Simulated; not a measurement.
# Se3Er2, a composed functional: a self-consistent calculation at fixed positions

Program: an electronic-structure code (development build), plane waves with its own PAW datasets. The system is an isolated atom, molecule or cluster in a periodic box.

## Input

Lengths are in Å, energies in eV and positions fractional. Keys for the starting density, mixing and convergence are left out.

```yaml
crystal:
  lattice:
    - [14.363119, 0.0, 0.0]
    - [0.0, 14.363119, 0.0]
    - [0.0, 0.0, 14.363119]
  atoms:
    - { symbol: Se, position: [0.5, 0.5, 0.5] }
    - { symbol: Er, position: [0.5, 0.405830277, 0.670717184], spin: 3 }
    - { symbol: Er, position: [0.639866481, 0.624795718, 0.545079473], spin: 3 }
    - { symbol: Se, position: [0.360133519, 0.530625994, 0.715796657] }
    - { symbol: Se, position: [0.639866481, 0.692023279, 0.3642255] }
kpoints:
  mp_grid: { grid: [1, 1, 1], shift: [0.0, 0.0, 0.0] }
magnetization:
  spin_polarized: true
scf:
  occupations: { method: fermi_dirac }
hamiltonian:
  pseudopotentials: { kind: paw }
  xc: { exchange: { rpbe: 0.14, slater: 0.86 }, correlation: pbe }
basis:
  ecutwfc: 420
```

## Result

- Free energy: -39740.7394 eV per cell, -7948.1479 eV per atom (its zero depends on the PAW datasets)
- Energy extrapolated to zero smearing: -39740.2893 eV per cell
- Valence electrons: 92
- k-points at the start of the run: 1
- Spin: collinear
- Total spin moment of the cell: about 5.8 μB

Electrons near each atom are the smooth valence density's integral over a sphere (radii in Å: Se 1.40, Er 1.40). The spheres may overlap, only waves up to 11 Å⁻¹ are summed, and the values aren't ionic charges. The spin moments are the program's own, from other spheres that don't overlap.

| Atom | Electrons | Spin moment, μB |
|---|---|---|
| Se 1 | 14.87 | 0.11 |
| Er 2 | 19.92 | 2.31 |
| Er 3 | 19.91 | 2.33 |
| Se 4 | 14.76 | 0.31 |
| Se 5 | 14.76 | 0.31 |

Long-wave Fourier components of the smooth valence density, as its integral over the cell times exp(-iG·r), in electrons:

| h k l | d, Å | Re | Im |
|---|---|---|---|
| 0 0 1 | 14.363 | -60.2 | 27.7 |
| 0 1 0 | 14.363 | -69.9 | 21.2 |
| 1 0 0 | 14.363 | -70.9 | 16.0 |
| 0 1 1 | 10.156 | 58.9 | -48.6 |
| 0 1 -1 | 10.156 | 30.7 | 11.2 |
| 1 0 1 | 10.156 | 63.6 | -44.5 |
| 1 0 -1 | 10.156 | 30.2 | 3.32 |
| 1 1 0 | 10.156 | 35.4 | -12.8 |
| 1 -1 0 | 10.156 | 75.7 | 5.62 |
| 1 1 1 | 8.293 | -43.1 | 52.2 |
| 1 1 -1 | 8.293 | 4.60 | -11.0 |
| 1 -1 1 | 8.293 | -53.1 | 17.6 |
| 1 -1 -1 | 8.293 | -54.5 | -15.5 |
| 0 0 2 | 7.182 | 5.46 | -18.3 |

This state isn't known to be the ground state.
